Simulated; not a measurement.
# Fe8B2Tm2, PBE: a self-consistent calculation at fixed positions

Program: an electronic-structure code (development build), plane waves with its own PAW datasets. The cell is disordered. It was generated, and needn't be a real material.

## Input

Lengths are in Å, energies in eV and positions fractional. Keys for the starting density, mixing and convergence are left out.

```yaml
crystal:
  lattice:
    - [6.435146, 0.109364, -0.033551]
    - [0.294703, 4.858416, 1.578651]
    - [-0.789375, 0.004108, 4.940482]
  symmetry: { detect: false, time_reversal: true }
  atoms:
    - { symbol: Fe, position: [0.310078, 0.52338, 0.324817], spin: 4.0 }
    - { symbol: Fe, position: [0.475975, 0.912393, 0.290011], spin: 4.0 }
    - { symbol: B, position: [0.591704, 0.863413, 0.953679] }
    - { symbol: B, position: [0.069025, 0.346597, 0.482646] }
    - { symbol: Fe, position: [0.012287, 0.812617, 0.539748], spin: 4.0 }
    - { symbol: Fe, position: [0.57302, 0.208606, 0.628884], spin: 4.0 }
    - { symbol: Fe, position: [0.746686, 0.572162, 0.684977], spin: 4.0 }
    - { symbol: Fe, position: [0.928014, 0.136383, 0.796359], spin: 4.0 }
    - { symbol: Fe, position: [0.283976, 0.064875, 0.814954], spin: 4.0 }
    - { symbol: Fe, position: [0.994668, 0.670365, 0.01742], spin: 4.0 }
    - { symbol: Tm, position: [0.770465, 0.250128, 0.206157], spin: 2.0 }
    - { symbol: Tm, position: [0.375101, 0.552239, 0.830842], spin: 2.0 }
kpoints:
  mp_grid: { grid: [3, 4, 4], shift: [0.0, 0.0, 0.0] }
magnetization:
  spin_polarized: true
scf:
  occupations: { method: fermi_dirac }
  lower_state_search: standard
hamiltonian:
  pseudopotentials: { kind: paw }
  xc: pbe
basis:
  ecutwfc: 420
```

## Result

- Free energy: -61971.8735 eV per cell, -5164.3228 eV per atom (its zero depends on the PAW datasets)
- Energy extrapolated to zero smearing: -61971.5310 eV per cell
- Valence electrons: 180
- k-points at the start of the run: 26
- Spin: collinear
- Total spin moment of the cell: about 17.0 μB

Electrons near each atom are the smooth valence density's integral over a sphere (radii in Å: Fe 1.40, B 1.15, Tm 1.40). The spheres may overlap, only waves up to 11 Å⁻¹ are summed, and the values aren't ionic charges. The spin moments are the program's own, from other spheres that don't overlap.

| Atom | Electrons | Spin moment, μB |
|---|---|---|
| Fe 1 | 16.26 | 1.56 |
| Fe 2 | 15.86 | 2.06 |
| B 3 | 2.92 | -0.09 |
| B 4 | 2.97 | -0.10 |
| Fe 5 | 15.87 | 2.21 |
| Fe 6 | 16.48 | 1.35 |
| Fe 7 | 16.18 | 1.79 |
| Fe 8 | 16.36 | 1.50 |
| Fe 9 | 16.29 | 1.67 |
| Fe 10 | 16.04 | 1.96 |
| Tm 11 | 21.36 | 1.42 |
| Tm 12 | 21.50 | 1.46 |

Long-wave Fourier components of the smooth valence density, as its integral over the cell times exp(-iG·r), in electrons:

| h k l | d, Å | Re | Im |
|---|---|---|---|
| 1 0 0 | 6.298 | -5.83 | 2.94 |
| 0 1 0 | 4.847 | -8.57 | -2.38 |
| 0 0 1 | 4.688 | -0.37 | 23.5 |
| 1 0 -1 | 4.166 | 1.54 | -9.30 |
| 1 1 0 | 4.103 | 28.4 | 15.2 |
| 0 1 1 | 4.065 | -2.89 | -1.29 |
| 1 -1 0 | 3.624 | -17.5 | -5.57 |
| 1 -1 -1 | 3.514 | -25.6 | -26.4 |
| 1 0 1 | 3.454 | 12.4 | -0.28 |
| 1 1 1 | 3.325 | 7.35 | -4.90 |
| 2 0 0 | 3.149 | 3.84 | 32.6 |
| 0 1 -1 | 2.941 | -5.82 | 0.03 |
| 1 1 -1 | 2.894 | -5.92 | -11.7 |
| 2 0 -1 | 2.885 | -0.41 | 12.3 |

This state isn't known to be the ground state. An open f shell has many self-consistent states, and a run often ends in a higher one.
